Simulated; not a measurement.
# Ru2O4, a composed functional: a self-consistent calculation at fixed positions

Program: an electronic-structure code (development build), plane waves with its own PAW datasets. The cell is strained, with displaced atoms. It was generated, and needn't be a real material.

## Input

Lengths are in Å, energies in eV and positions fractional. Keys for the starting density, mixing and convergence are left out.

```yaml
crystal:
  lattice:
    - [4.327594, -0.003656, -0.005405]
    - [-0.003656, 4.337645, -0.005396]
    - [-0.003738, -0.003732, 2.998795]
  atoms:
    - { symbol: Ru, position: [0.004572, 0.000645, 0.01943], spin: 2.0 }
    - { symbol: Ru, position: [0.522269, 0.502215, 0.491788], spin: 2.0 }
    - { symbol: O, position: [0.314602, 0.319302, 0.99016] }
    - { symbol: O, position: [0.196109, 0.810303, 0.486588] }
    - { symbol: O, position: [0.705712, 0.689228, 0.008879] }
    - { symbol: O, position: [0.814434, 0.180817, 0.470672] }
kpoints:
  mp_grid: { grid: [4, 4, 6], shift: [0, 0, 0] }
magnetization:
  spin_polarized: true
scf:
  occupations: { method: gaussian, width: 0.0132 }
hamiltonian:
  pseudopotentials: { kind: paw }
  xc:
    exchange: pbe
    correlation: pbe
    exx: { coeff: 0.104, omega: 0.136 }
basis:
  ecutwfc: 420
```

## Result

- Free energy: -14022.7258 eV per cell, -2337.1210 eV per atom (its zero depends on the PAW datasets)
- Energy extrapolated to zero smearing: -14022.7258 eV per cell
- Valence electrons: 56
- k-points at the start of the run: 52
- Spin: collinear
- Total spin moment of the cell: about 0.1 μB

Electrons near each atom are the smooth valence density's integral over a sphere (radii in Å: Ru 1.40, O 0.95). The spheres may overlap, only waves up to 11 Å⁻¹ are summed, and the values aren't ionic charges. The spin moments are the program's own, from other spheres that don't overlap.

| Atom | Electrons | Spin moment, μB |
|---|---|---|
| Ru 1 | 16.74 | 0.06 |
| Ru 2 | 16.53 | -0.02 |
| O 3 | 5.86 | 0.00 |
| O 4 | 5.87 | 0.01 |
| O 5 | 5.93 | 0.00 |
| O 6 | 5.94 | 0.01 |

Long-wave Fourier components of the smooth valence density, as the integral over the cell of the density times exp(-iG·r), in electrons:

| h k l | d, Å | Re | Im |
|---|---|---|---|
| 0 1 0 | 4.338 | -0.03 | 0.34 |
| 1 0 0 | 4.328 | 0.39 | 1.41 |
| 1 -1 0 | 3.066 | 21.9 | -1.42 |
| 1 1 0 | 3.061 | 21.6 | -1.23 |
| 0 0 1 | 2.999 | 0.00 | -2.81 |
| 0 1 -1 | 2.470 | 9.41 | 0.78 |
| 1 0 -1 | 2.468 | 9.33 | -0.04 |
| 0 1 1 | 2.464 | 9.54 | -1.17 |
| 1 0 1 | 2.462 | 10.9 | -1.96 |
| 0 2 0 | 2.169 | 4.03 | -0.25 |
| 2 0 0 | 2.164 | 2.85 | -1.21 |
| 1 1 -1 | 2.146 | -10.9 | 3.27 |
| 1 -1 -1 | 2.144 | 11.0 | 0.66 |
| 1 -1 1 | 2.144 | 11.3 | -0.30 |

This state isn't known to be the ground state.
